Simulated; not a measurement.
# Si4, a composed functional: a self-consistent calculation at fixed positions

Program: an electronic-structure code (development build), plane waves with its own PAW datasets. The cell is a known structure type with other elements put in, at an estimated volume. It was generated, and needn't be a real material.

## Input

Lengths are in Å, energies in eV and positions fractional. Keys for the starting density, mixing and convergence are left out.

```yaml
crystal:
  lattice:
    - [0.0, 2.743765, 2.743765]
    - [2.743765, 0.0, 2.743765]
    - [2.743765, 2.743765, 0.0]
  atoms:
    - { symbol: Si, position: [0.0, 0.0, 0.0] }
    - { symbol: Si, position: [0.5, 0.0, 0.0] }
    - { symbol: Si, position: [0.0, 0.0, 0.5] }
    - { symbol: Si, position: [0.0, 0.5, 0.0] }
kpoints:
  mp_grid: { grid: [6, 6, 6], shift: [0.0, 0.0, 0.0] }
magnetization:
  spin_polarized: false
scf:
  occupations: { method: gaussian, width: 0.0232 }
  lower_state_search: "off"
hamiltonian:
  pseudopotentials: { kind: paw }
  xc: { exchange: { rpw86: 0.21, rpbe: 0.79 }, correlation: lyp }
basis:
  ecutwfc: 420
```

## Result

- Free energy: -2544.3267 eV per cell, -636.0817 eV per atom (its zero depends on the PAW datasets)
- Energy extrapolated to zero smearing: -2544.3260 eV per cell
- Valence electrons: 16
- k-points at the start of the run: 16
- Spin: not polarised

Electrons near each atom are the smooth valence density's integral over a sphere (radii in Å: Si 1.40). The spheres may overlap, only waves up to 11 Å⁻¹ are summed, and the values aren't ionic charges.

| Atom | Electrons |
|---|---|
| Si 1 | 6.14 |
| Si 2 | 6.14 |
| Si 3 | 6.14 |
| Si 4 | 6.14 |

Long-wave Fourier components of the smooth valence density, as its integral over the cell times exp(-iG·r), in electrons:

| h k l | d, Å | Re | Im |
|---|---|---|---|
| 0 0 1 | 3.168 | 2.91 | 0.00 |
| 0 1 0 | 3.168 | 2.91 | 0.00 |
| 1 0 0 | 3.168 | 2.91 | 0.00 |
| 1 1 1 | 3.168 | -2.91 | 0.00 |
| 1 2 1 | 1.940 | -0.25 | 0.00 |
| 2 1 1 | 1.940 | -0.25 | 0.00 |
| 0 1 -1 | 1.940 | 0.25 | 0.00 |
| 1 0 -1 | 1.940 | 0.25 | 0.00 |
| 1 1 2 | 1.940 | -0.25 | 0.00 |
| 1 -1 0 | 1.940 | 0.25 | 0.00 |
| 0 1 2 | 1.655 | -0.45 | 0.00 |
| 0 2 1 | 1.655 | -0.45 | 0.00 |
| 1 0 2 | 1.655 | -0.45 | 0.00 |
| 1 2 2 | 1.655 | -0.45 | 0.00 |

This state isn't known to be the ground state.
